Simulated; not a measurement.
# Br8Pb4, PBE: a self-consistent calculation at fixed positions

Program: an electronic-structure code (development build), plane waves with its own PAW datasets. The cell is a crystal's, with a point defect. It was generated, and needn't be a real material. It carries a charge of +1 e.

## Input

Lengths are in Å, energies in eV and positions fractional. Keys for the starting density, mixing and convergence are left out.

```yaml
crystal:
  lattice:
    - [8.125957, 0.031644, 0.198511]
    - [0.03746, 9.505426, -0.50342]
    - [0.116557, -0.2497, 4.771857]
  atoms:
    - { symbol: Br, position: [0.852759, 0.088161, 0.204391] }
    - { symbol: Br, position: [0.129688, 0.929313, 0.734354] }
    - { symbol: Br, position: [0.329098, 0.389646, 0.255948] }
    - { symbol: Br, position: [0.65253, 0.564125, 0.717159] }
    - { symbol: Br, position: [0.493234, 0.837704, 0.251833] }
    - { symbol: Pb, position: [0.50594, 0.167359, 0.748255] }
    - { symbol: Br, position: [0.971604, 0.6701, 0.282389] }
    - { symbol: Br, position: [0.02658, 0.331671, 0.749948] }
    - { symbol: Pb, position: [0.266701, 0.08356, 0.211049] }
    - { symbol: Pb, position: [0.717355, 0.923095, 0.7425] }
    - { symbol: Pb, position: [0.775223, 0.388397, 0.230931] }
    - { symbol: Br, position: [0.228636, 0.607548, 0.788341] }
kpoints:
  mp_grid: { grid: [3, 2, 4], shift: [0.0, 0.0, 0.0] }
magnetization:
  spin_polarized: true
scf:
  occupations: { method: gaussian, width: 0.0401 }
hamiltonian:
  pseudopotentials: { kind: paw }
  xc: pbe
total_charge: 1
basis:
  ecutwfc: 420
```

## Result

- Free energy: -69899.7278 eV per cell, -5824.9773 eV per atom (its zero depends on the PAW datasets)
- Energy extrapolated to zero smearing: -69899.7255 eV per cell
- Valence electrons: 111
- k-points at the start of the run: 14
- Spin: collinear
- Total spin moment of the cell: about 1.0 μB

Electrons near each atom are the smooth valence density's integral over a sphere (radii in Å: Br 1.40, Pb 1.40). The spheres may overlap, only waves up to 11 Å⁻¹ are summed, and the values aren't ionic charges. The spin moments are the program's own, from other spheres that don't overlap.

| Atom | Electrons | Spin moment, μB |
|---|---|---|
| Br 1 | 6.05 | 0.00 |
| Br 2 | 5.96 | 0.03 |
| Br 3 | 5.89 | 0.02 |
| Br 4 | 5.96 | 0.10 |
| Br 5 | 5.97 | 0.00 |
| Pb 6 | 11.85 | -0.12 |
| Br 7 | 5.86 | 0.28 |
| Br 8 | 5.95 | 0.19 |
| Pb 9 | 11.85 | -0.03 |
| Pb 10 | 11.81 | -0.02 |
| Pb 11 | 11.78 | -0.01 |
| Br 12 | 5.74 | 0.69 |

Long-wave Fourier components of the smooth valence density, as the integral over the cell of the density times exp(-iG·r), in electrons:

| h k l | d, Å | Re | Im |
|---|---|---|---|
| 0 1 0 | 9.466 | 11.5 | -12.5 |
| 1 0 0 | 8.118 | -5.96 | 6.30 |
| 1 1 0 | 6.198 | -9.97 | -0.29 |
| 1 -1 0 | 6.127 | -5.60 | -8.89 |
| 0 0 1 | 4.748 | 2.98 | 0.36 |
| 0 2 0 | 4.733 | 10.8 | 1.14 |
| 0 1 -1 | 4.435 | 9.03 | -10.1 |
| 1 0 1 | 4.190 | -4.44 | -8.97 |
| 1 2 0 | 4.110 | -13.9 | 6.82 |
| 0 1 1 | 4.075 | -4.81 | 3.19 |
| 1 -2 0 | 4.068 | 17.5 | -1.74 |
| 2 0 0 | 4.059 | -14.5 | -0.73 |
| 1 0 -1 | 4.013 | 5.37 | 4.68 |
| 1 -1 1 | 3.961 | -12.1 | 1.10 |

This state isn't known to be the ground state.
